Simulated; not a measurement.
# Cs2Au2Te2, r2SCAN: a self-consistent calculation at fixed positions

Program: an electronic-structure code (development build), plane waves with its own PAW datasets. The cell is strained, with displaced atoms. It was generated, and needn't be a real material.

## Input

Lengths are in Å, energies in eV and positions fractional. Keys for the starting density, mixing and convergence are left out.

```yaml
crystal:
  lattice:
    - [6.04883, 0.022732, -0.002477]
    - [0.019496, 5.205822, 0.095204]
    - [-0.00286, 0.128178, 6.999134]
  atoms:
    - { symbol: Cs, position: [0.238997, 0.495744, 0.712749] }
    - { symbol: Cs, position: [0.749665, 0.504524, 0.279024] }
    - { symbol: Au, position: [0.999474, 0.994574, 0.988456] }
    - { symbol: Au, position: [0.521982, 0.0186, 0.012711] }
    - { symbol: Te, position: [0.255163, 0.993196, 0.289938] }
    - { symbol: Te, position: [0.744588, 0.0381, 0.700204] }
kpoints:
  mp_grid: { grid: [3, 4, 3], shift: [0.5, 0.0, 0.5] }
magnetization:
  spin_polarized: false
scf:
  occupations: { method: fermi_dirac, width: 0.0299 }
  lower_state_search: "off"
hamiltonian:
  pseudopotentials: { kind: paw }
  xc: r2scan
basis:
  ecutwfc: 500
```

## Result

- Free energy: -51693.2000 eV per cell, -8615.5333 eV per atom (its zero depends on the PAW datasets)
- Energy extrapolated to zero smearing: -51693.2000 eV per cell
- Valence electrons: 88
- k-points at the start of the run: 19
- Spin: not polarised

Electrons near each atom are the smooth valence density's integral over a sphere (radii in Å: Cs 1.40, Au 1.40, Te 1.40). The spheres may overlap, only waves up to 11 Å⁻¹ are summed, and the values aren't ionic charges.

| Atom | Electrons |
|---|---|
| Cs 1 | 6.69 |
| Cs 2 | 6.70 |
| Au 3 | 17.96 |
| Au 4 | 17.99 |
| Te 5 | 14.25 |
| Te 6 | 14.27 |

Long-wave Fourier components of the smooth valence density, as the integral over the cell of the density times exp(-iG·r), in electrons:

| h k l | d, Å | Re | Im |
|---|---|---|---|
| 0 0 1 | 6.996 | 23.5 | -0.45 |
| 1 0 0 | 6.049 | -0.32 | 2.37 |
| 0 1 0 | 5.203 | 46.0 | -3.86 |
| 1 0 -1 | 4.578 | 13.7 | -1.01 |
| 1 0 1 | 4.573 | -13.1 | 4.35 |
| 0 1 1 | 4.250 | 28.2 | -1.04 |
| 0 1 -1 | 4.104 | 21.2 | 0.09 |
| 1 1 0 | 3.959 | 2.36 | 3.85 |
| 1 -1 0 | 3.930 | -4.01 | -0.52 |
| 0 0 2 | 3.498 | 0.91 | -1.71 |
| 1 1 1 | 3.487 | -27.5 | 6.75 |
| 1 -1 -1 | 3.469 | 28.3 | -0.64 |
| 1 1 -1 | 3.406 | 26.6 | -0.58 |
| 1 -1 1 | 3.386 | -25.5 | -1.03 |

This state isn't known to be the ground state.
